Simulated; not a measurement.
# O4S2Sc4, PBE: a self-consistent calculation at fixed positions

Program: an electronic-structure code (development build), plane waves with its own PAW datasets. The cell is strained, with displaced atoms. It was generated, and needn't be a real material.

## Input

Lengths are in Å, energies in eV and positions fractional. Keys for the starting density, mixing and convergence are left out.

```yaml
crystal:
  lattice:
    - [1.740112, 3.041113, 0.007913]
    - [-1.771308, 3.059124, -0.001131]
    - [0.032167, 0.013926, 12.54112]
  atoms:
    - { symbol: O, position: [0.331628, 0.321595, 0.064423] }
    - { symbol: O, position: [0.659547, 0.660142, 0.567268] }
    - { symbol: O, position: [0.323133, 0.328577, 0.437121] }
    - { symbol: O, position: [0.670366, 0.665531, 0.935212] }
    - { symbol: S, position: [0.003291, 0.99408, 0.247972] }
    - { symbol: S, position: [0.993194, 0.991814, 0.756494] }
    - { symbol: Sc, position: [0.337001, 0.326479, 0.89397] }
    - { symbol: Sc, position: [0.647213, 0.660595, 0.391139] }
    - { symbol: Sc, position: [0.334759, 0.331651, 0.60999] }
    - { symbol: Sc, position: [0.666112, 0.661572, 0.108952] }
kpoints:
  mp_grid: { grid: [6, 6, 2], shift: [0.5, 0.0, 0.5] }
magnetization:
  spin_polarized: false
scf:
  occupations: { method: fermi_dirac }
  lower_state_search: "off"
hamiltonian:
  pseudopotentials: { kind: paw }
  xc: pbe
basis:
  ecutwfc: 420
```

## Result

- Free energy: -12637.4537 eV per cell, -1263.7454 eV per atom (its zero depends on the PAW datasets)
- Energy extrapolated to zero smearing: -12637.4537 eV per cell
- Valence electrons: 80
- k-points at the start of the run: 36
- Spin: not polarised

Electrons near each atom are the smooth valence density's integral over a sphere (radii in Å: O 0.95, S 1.32, Sc 1.40). The spheres may overlap, only waves up to 11 Å⁻¹ are summed, and the values aren't ionic charges.

| Atom | Electrons |
|---|---|
| O 1 | 5.76 |
| O 2 | 5.75 |
| O 3 | 5.74 |
| O 4 | 5.76 |
| S 5 | 5.49 |
| S 6 | 5.49 |
| Sc 7 | 9.94 |
| Sc 8 | 9.83 |
| Sc 9 | 9.85 |
| Sc 10 | 9.88 |

Long-wave Fourier components of the smooth valence density, as the integral over the cell of the density times exp(-iG·r), in electrons:

| h k l | d, Å | Re | Im |
|---|---|---|---|
| 0 0 1 | 12.541 | 0.49 | 0.08 |
| 0 0 2 | 6.271 | 13.1 | 0.00 |
| 0 0 3 | 4.180 | -0.05 | 0.30 |
| 0 0 4 | 3.135 | -19.1 | 0.31 |
| 0 1 0 | 3.057 | -16.4 | -0.50 |
| 1 1 0 | 3.050 | -16.0 | -0.90 |
| 1 0 0 | 3.030 | -17.1 | -0.50 |
| 0 1 -1 | 2.972 | -6.77 | -0.26 |
| 0 1 1 | 2.967 | 7.82 | 0.03 |
| 1 1 1 | 2.965 | -8.92 | 0.06 |
| 1 1 -1 | 2.962 | 7.12 | 0.92 |
| 1 0 1 | 2.949 | 7.36 | 0.68 |
| 1 0 -1 | 2.941 | -6.26 | 0.44 |
| 0 1 -2 | 2.751 | -12.7 | -1.11 |

This state isn't known to be the ground state.
